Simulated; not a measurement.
# O3LaTi, a composed functional: a self-consistent calculation at fixed positions

Program: an electronic-structure code (development build), plane waves with its own PAW datasets. The cell is a known structure type with other elements put in, at an estimated volume. It was generated, and needn't be a real material.

## Input

Lengths are in Å, energies in eV and positions fractional. Keys for the starting density, mixing and convergence are left out.

```yaml
crystal:
  lattice:
    - [3.964065, 0.0, 0.0]
    - [0.0, 3.964065, 0.0]
    - [0.0, 0.0, 3.964065]
  atoms:
    - { symbol: O, position: [0.5, 0.5, 0.0] }
    - { symbol: O, position: [0.0, 0.5, 0.5] }
    - { symbol: O, position: [0.5, 0.0, 0.5] }
    - { symbol: La, position: [0.0, 0.0, 0.0] }
    - { symbol: Ti, position: [0.5, 0.5, 0.5], spin: 1.0 }
kpoints:
  mp_grid: { grid: [3, 3, 3], shift: [0, 0, 0] }
magnetization:
  spin_polarized: true
scf:
  occupations: { method: fermi_dirac }
hamiltonian:
  pseudopotentials: { kind: paw }
  xc:
    exchange: pbe
    correlation: pbe
    exx: { coeff: 0.298, omega: 0.325 }
basis:
  ecutwfc: 420
```

## Result

The hybrid ran on the mesh above. Its free energy and density were then corrected to a 5×5×5 mesh, by adding the change that a PBE run showed between the two meshes.

- Free energy: -10464.4614 eV per cell, -2092.8923 eV per atom (its zero depends on the PAW datasets)
- Valence electrons: 41
- Spin: collinear
- Total spin moment of the cell: about 0.2 μB

Electrons near each atom are the smooth valence density's integral over a sphere (radii in Å: O 0.95, La 1.40, Ti 1.40). The spheres may overlap, only waves up to 11 Å⁻¹ are summed, and the values aren't ionic charges. The spin moments are the program's own, from other spheres that don't overlap.

| Atom | Electrons | Spin moment, μB |
|---|---|---|
| O 1 | 5.77 | 0.00 |
| O 2 | 5.77 | 0.00 |
| O 3 | 5.77 | 0.00 |
| La 4 | 8.02 | 0.01 |
| Ti 5 | 11.95 | 0.12 |

Long-wave Fourier components of the smooth valence density, as the integral over the cell of the density times exp(-iG·r), in electrons:

| h k l | d, Å | Re | Im |
|---|---|---|---|
| 0 0 1 | 3.964 | -8.07 | 0.00 |
| 0 1 0 | 3.964 | -8.07 | 0.00 |
| 1 0 0 | 3.964 | -8.05 | 0.00 |
| 0 1 1 | 2.803 | 6.01 | 0.00 |
| 0 1 -1 | 2.803 | 5.96 | 0.00 |
| 1 0 1 | 2.803 | 5.98 | 0.00 |
| 1 0 -1 | 2.803 | 5.98 | 0.00 |
| 1 1 0 | 2.803 | 5.98 | 0.00 |
| 1 -1 0 | 2.803 | 5.98 | 0.00 |
| 1 1 1 | 2.289 | 7.44 | 0.00 |
| 1 1 -1 | 2.289 | 7.46 | 0.00 |
| 1 -1 1 | 2.289 | 7.46 | 0.00 |
| 1 -1 -1 | 2.289 | 7.44 | 0.00 |
| 0 0 2 | 1.982 | 15.1 | 0.00 |

This state isn't known to be the ground state. The atoms' spin moments are those before the correction to the finer mesh. A hybrid can settle in a wrong state on a partly filled d or f shell, so these values are doubtful.
